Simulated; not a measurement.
# Tm2TeN2, PBE +U: a self-consistent calculation at fixed positions

Program: an electronic-structure code (development build), plane waves with its own PAW datasets. The cell is a known structure type with other elements put in, at an estimated volume. It was generated, and needn't be a real material.

## Input

Lengths are in Å, energies in eV and positions fractional. Keys for the starting density, mixing and convergence are left out.

```yaml
crystal:
  lattice:
    - [0.0, 3.94503295, 0.0]
    - [3.94503295, 0.0, 0.0]
    - [1.97251647, 1.97251647, -6.2518674]
  atoms:
    - { symbol: Tm, position: [0.344, 0.344, 0.312], spin: 2.0 }
    - { symbol: Tm, position: [0.656, 0.656, 0.688], spin: 2.0 }
    - { symbol: Te, position: [0.0, 0.0, 0.0], spin: 0.0 }
    - { symbol: "N", position: [0.25, 0.75, 0.5], spin: 0.0 }
    - { symbol: "N", position: [0.75, 0.25, 0.5], spin: 0.0 }
kpoints:
  mp_grid: { grid: [5, 5, 3], shift: [0.5, 0.5, 0.5] }
magnetization:
  spin_polarized: true
scf:
  occupations: { method: fermi_dirac }
hamiltonian:
  pseudopotentials: { kind: paw }
  xc: pbe
  hubbard:
    projectors: all-electron-ortho-atomic
    sites: [{ species: Tm, l: f, u_eff: 3.64 }]
basis:
  ecutwfc: 420
```

## Result

- Free energy: -33573.3473 eV per cell, -6714.6695 eV per atom (its zero depends on the PAW datasets)
- Energy extrapolated to zero smearing: -33573.2727 eV per cell
- Valence electrons: 72
- k-points at the start of the run: 38 (the crystal's symmetry wasn't imposed)
- Spin: collinear
- Total spin moment of the cell: about 3.2 μB

Electrons near each atom are the smooth valence density's integral over a sphere (radii in Å: Tm 1.40, Te 1.40, N 1.02). The spheres may overlap, only waves up to 11 Å⁻¹ are summed, and the values aren't ionic charges. The spin moments are the program's own, from other spheres that don't overlap.

| Atom | Electrons | Spin moment, μB |
|---|---|---|
| Tm 1 | 20.87 | 1.86 |
| Tm 2 | 20.87 | 1.86 |
| Te 3 | 14.10 | -0.05 |
| N 4 | 4.74 | -0.24 |
| N 5 | 4.74 | -0.24 |

Long-wave Fourier components of the smooth valence density, as its integral over the cell times exp(-iG·r), in electrons:

| h k l | d, Å | Re | Im |
|---|---|---|---|
| 0 0 1 | 6.252 | -11.1 | 0.00 |
| 0 1 0 | 3.762 | -8.25 | 0.00 |
| 1 0 0 | 3.762 | -8.25 | 0.00 |
| 0 1 1 | 3.762 | -8.25 | 0.00 |
| 1 0 1 | 3.762 | -8.25 | 0.00 |
| 0 0 2 | 3.126 | -5.93 | 0.00 |
| 0 1 -1 | 2.865 | 38.8 | 0.00 |
| 1 0 -1 | 2.865 | 38.8 | 0.00 |
| 0 1 2 | 2.865 | 38.8 | 0.00 |
| 1 0 2 | 2.865 | 38.8 | 0.00 |
| 1 1 1 | 2.790 | 32.1 | 0.00 |
| 1 -1 0 | 2.790 | 32.1 | 0.00 |
| 1 1 0 | 2.547 | 3.17 | 0.00 |
| 1 -1 1 | 2.547 | 3.16 | 0.00 |

This state isn't known to be the ground state. An open f shell has many self-consistent states, and a run often ends in a higher one.
